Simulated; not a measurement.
# Fe2O2Br2, PBE: a self-consistent calculation at fixed positions

Program: an electronic-structure code (development build), plane waves with its own PAW datasets. The cell is a known structure type with other elements put in, then strained and with its atoms displaced. It was generated, and needn't be a real material.

## Input

Lengths are in Å, energies in eV and positions fractional. Keys for the starting density, mixing and convergence are left out.

```yaml
crystal:
  lattice:
    - [3.852386, -0.039091, -0.013735]
    - [-0.082874, 8.590969, 0.017622]
    - [-0.012087, 0.007315, 3.591639]
  atoms:
    - { symbol: Fe, position: [0.010794, 0.087093, 0.5038] }
    - { symbol: Fe, position: [0.504225, 0.899916, 0.996861] }
    - { symbol: O, position: [0.994545, 0.918178, 0.98517] }
    - { symbol: O, position: [0.492584, 0.086761, 0.493437] }
    - { symbol: Br, position: [0.003981, 0.299298, 4.7e-05] }
    - { symbol: Br, position: [0.494253, 0.702112, 0.509674] }
kpoints:
  mp_grid: { grid: [5, 2, 5], shift: [0.0, 0.5, 0.0] }
magnetization:
  spin_polarized: false
scf:
  occupations: { method: fermi_dirac }
  lower_state_search: "off"
hamiltonian:
  pseudopotentials: { kind: paw }
  xc: pbe
basis:
  ecutwfc: 420
```

## Result

- Free energy: -15659.8203 eV per cell, -2609.9701 eV per atom (its zero depends on the PAW datasets)
- Energy extrapolated to zero smearing: -15659.6779 eV per cell
- Valence electrons: 58
- k-points at the start of the run: 25
- Spin: not polarised

Electrons near each atom are the smooth valence density's integral over a sphere (radii in Å: Fe 1.40, O 0.95, Br 1.40). The spheres may overlap, only waves up to 11 Å⁻¹ are summed, and the values aren't ionic charges.

| Atom | Electrons |
|---|---|
| Fe 1 | 15.73 |
| Fe 2 | 15.74 |
| O 3 | 5.56 |
| O 4 | 5.55 |
| Br 5 | 5.98 |
| Br 6 | 6.02 |

Long-wave Fourier components of the smooth valence density, as its integral over the cell times exp(-iG·r), in electrons:

| h k l | d, Å | Re | Im |
|---|---|---|---|
| 0 1 0 | 8.590 | 31.4 | 0.87 |
| 0 2 0 | 4.295 | 7.63 | 0.77 |
| 1 0 0 | 3.852 | -0.03 | -0.83 |
| 0 0 1 | 3.592 | 0.02 | 1.03 |
| 1 -1 0 | 3.541 | 1.37 | 15.2 |
| 1 1 0 | 3.489 | -0.22 | -15.8 |
| 0 1 1 | 3.318 | -1.00 | 12.1 |
| 0 1 -1 | 3.309 | 0.00 | 10.9 |
| 1 -2 0 | 2.896 | 3.22 | 9.93 |
| 0 3 0 | 2.863 | -0.39 | -0.57 |
| 1 2 0 | 2.840 | 0.66 | -10.2 |
| 0 2 1 | 2.761 | -1.77 | 30.0 |
| 0 2 -1 | 2.750 | -1.02 | 29.5 |
| 1 0 -1 | 2.636 | -8.70 | 0.90 |

This state isn't known to be the ground state.
